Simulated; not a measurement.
# H8Ca4, a composed functional: a self-consistent calculation at fixed positions

Program: an electronic-structure code (development build), plane waves with its own PAW datasets. The cell matches entry 1527087 of the Crystallography Open Database, at 1.040 times its volume per atom.

## Input

Lengths are in Å, energies in eV and positions fractional. Keys for the starting density, mixing and convergence are left out.

```yaml
crystal:
  lattice:
    - [6.002639, 0.0, 0.0]
    - [0.0, 3.627924, 0.0]
    - [0.0, 0.0, 6.864791]
  atoms:
    - { symbol: H, position: [0.3573, 0.25, 0.4269] }
    - { symbol: H, position: [0.1427, 0.75, 0.9269] }
    - { symbol: H, position: [0.8573, 0.25, 0.0731] }
    - { symbol: H, position: [0.6427, 0.75, 0.5731] }
    - { symbol: Ca, position: [0.2378, 0.25, 0.1071] }
    - { symbol: Ca, position: [0.2622, 0.75, 0.6071] }
    - { symbol: Ca, position: [0.7378, 0.25, 0.3929] }
    - { symbol: Ca, position: [0.7622, 0.75, 0.8929] }
    - { symbol: H, position: [0.9737, 0.25, 0.6766] }
    - { symbol: H, position: [0.5263, 0.75, 0.1766] }
    - { symbol: H, position: [0.4737, 0.25, 0.8234] }
    - { symbol: H, position: [0.0263, 0.75, 0.3234] }
kpoints:
  mp_grid: { grid: [3, 5, 3], shift: [0.5, 0.0, 0.5] }
magnetization:
  spin_polarized: false
scf:
  occupations: { method: fermi_dirac }
  lower_state_search: "off"
hamiltonian:
  pseudopotentials: { kind: paw }
  xc: { exchange: r2scan, correlation: pbesol }
basis:
  ecutwfc: 500
```

## Result

- Free energy: -7438.3762 eV per cell, -619.8647 eV per atom (its zero depends on the PAW datasets)
- Energy extrapolated to zero smearing: -7438.3762 eV per cell
- Valence electrons: 48
- k-points at the start of the run: 12
- Spin: not polarised

Electrons near each atom are the smooth valence density's integral over a sphere (radii in Å: H 0.66, Ca 1.40). The spheres may overlap, only waves up to 11 Å⁻¹ are summed, and the values aren't ionic charges.

| Atom | Electrons |
|---|---|
| H 1 | 0.70 |
| H 2 | 0.70 |
| H 3 | 0.70 |
| H 4 | 0.70 |
| Ca 5 | 8.39 |
| Ca 6 | 8.39 |
| Ca 7 | 8.39 |
| Ca 8 | 8.39 |
| H 9 | 0.64 |
| H 10 | 0.64 |
| H 11 | 0.64 |
| H 12 | 0.64 |

Long-wave Fourier components of the smooth valence density, as its integral over the cell times exp(-iG·r), in electrons:

| h k l | d, Å | Re | Im |
|---|---|---|---|
| 1 0 1 | 4.519 | 2.29 | 0.00 |
| 1 0 -1 | 4.519 | 2.29 | 0.00 |
| 0 0 2 | 3.432 | 5.71 | 0.00 |
| 0 1 1 | 3.208 | -13.2 | 0.00 |
| 0 1 -1 | 3.208 | 13.2 | 0.00 |
| 2 0 0 | 3.001 | -19.9 | 0.00 |
| 1 0 2 | 2.980 | -19.2 | 0.00 |
| 1 0 -2 | 2.980 | 19.2 | 0.00 |
| 1 1 1 | 2.829 | -14.6 | 0.00 |
| 1 1 -1 | 2.829 | -14.6 | 0.00 |
| 1 -1 1 | 2.829 | 14.6 | 0.00 |
| 1 -1 -1 | 2.829 | 14.6 | 0.00 |
| 2 0 1 | 2.750 | -1.47 | 0.00 |
| 2 0 -1 | 2.750 | 1.47 | 0.00 |

This state isn't known to be the ground state.
